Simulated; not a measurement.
# Cu3PdMg5S5, PBE: a self-consistent calculation at fixed positions

Program: an electronic-structure code (development build), plane waves with its own PAW datasets. The cell is a stack of two films. It was generated, and needn't be a real material.

## Input

Lengths are in Å, energies in eV and positions fractional. Keys for the starting density, mixing and convergence are left out.

```yaml
crystal:
  lattice:
    - [3.616544, 0.004152, -0.000549]
    - [-0.00413, -3.576942, -0.000978]
    - [-0.002585, 0.004627, 16.933108]
  atoms:
    - { symbol: Cu, position: [0.278793, 0.703872, 0.06234] }
    - { symbol: Cu, position: [0.772305, 0.680322, 0.158925] }
    - { symbol: Cu, position: [0.785014, 0.220645, 0.058341] }
    - { symbol: Pd, position: [0.266575, 0.196514, 0.155567] }
    - { symbol: Mg, position: [0.221761, 0.004497, 0.301803] }
    - { symbol: Mg, position: [0.726631, 0.478313, 0.450115] }
    - { symbol: Mg, position: [0.234897, 0.001159, 0.599078] }
    - { symbol: Mg, position: [0.705767, 0.49707, 0.750914] }
    - { symbol: Mg, position: [0.19917, 0.013592, 0.908328] }
    - { symbol: S, position: [0.697217, 0.514038, 0.303825] }
    - { symbol: S, position: [0.209196, 0.984881, 0.456295] }
    - { symbol: S, position: [0.717969, 0.524906, 0.602897] }
    - { symbol: S, position: [0.211265, 0.019886, 0.751159] }
    - { symbol: S, position: [0.693972, 0.52521, 0.90114] }
kpoints:
  mp_grid: { grid: [5, 5, 1], shift: [0.5, 0.5, 0.0] }
magnetization:
  spin_polarized: false
scf:
  occupations: { method: fermi_dirac }
  lower_state_search: "off"
hamiltonian:
  pseudopotentials: { kind: paw }
  xc: pbe
basis:
  ecutwfc: 420
```

## Result

- Free energy: -40989.1593 eV per cell, -2927.7971 eV per atom (its zero depends on the PAW datasets)
- Energy extrapolated to zero smearing: -40989.1181 eV per cell
- Valence electrons: 155
- k-points at the start of the run: 13
- Spin: not polarised

Electrons near each atom are the smooth valence density's integral over a sphere (radii in Å: Cu 1.40, Pd 1.40, Mg 1.40, S 1.32). The spheres may overlap, only waves up to 11 Å⁻¹ are summed, and the values aren't ionic charges.

| Atom | Electrons |
|---|---|
| Cu 1 | 18.86 |
| Cu 2 | 18.87 |
| Cu 3 | 18.77 |
| Pd 4 | 17.65 |
| Mg 5 | 9.11 |
| Mg 6 | 9.12 |
| Mg 7 | 9.15 |
| Mg 8 | 9.13 |
| Mg 9 | 9.01 |
| S 10 | 5.49 |
| S 11 | 5.55 |
| S 12 | 5.54 |
| S 13 | 5.51 |
| S 14 | 5.44 |

Long-wave Fourier components of the smooth valence density, as its integral over the cell times exp(-iG·r), in electrons:

| h k l | d, Å | Re | Im |
|---|---|---|---|
| 0 0 1 | 16.933 | 35.4 | -30.2 |
| 0 0 2 | 8.467 | 8.38 | -40.4 |
| 0 0 3 | 5.644 | -13.9 | -28.2 |
| 0 0 4 | 4.233 | -18.4 | -9.83 |
| 1 0 0 | 3.616 | 1.36 | -2.04 |
| 0 1 0 | 3.577 | 0.42 | 0.55 |
| 1 0 -1 | 3.537 | 2.56 | 0.13 |
| 1 0 1 | 3.537 | 1.78 | -3.10 |
| 0 1 -1 | 3.500 | -1.93 | 0.03 |
| 0 1 1 | 3.499 | 2.11 | 0.77 |
| 0 0 5 | 3.387 | -14.1 | 1.15 |
| 1 0 -2 | 3.326 | 0.70 | -1.67 |
| 1 0 2 | 3.325 | 2.56 | -1.82 |
| 0 1 -2 | 3.296 | -1.62 | -4.89 |

This state isn't known to be the ground state.
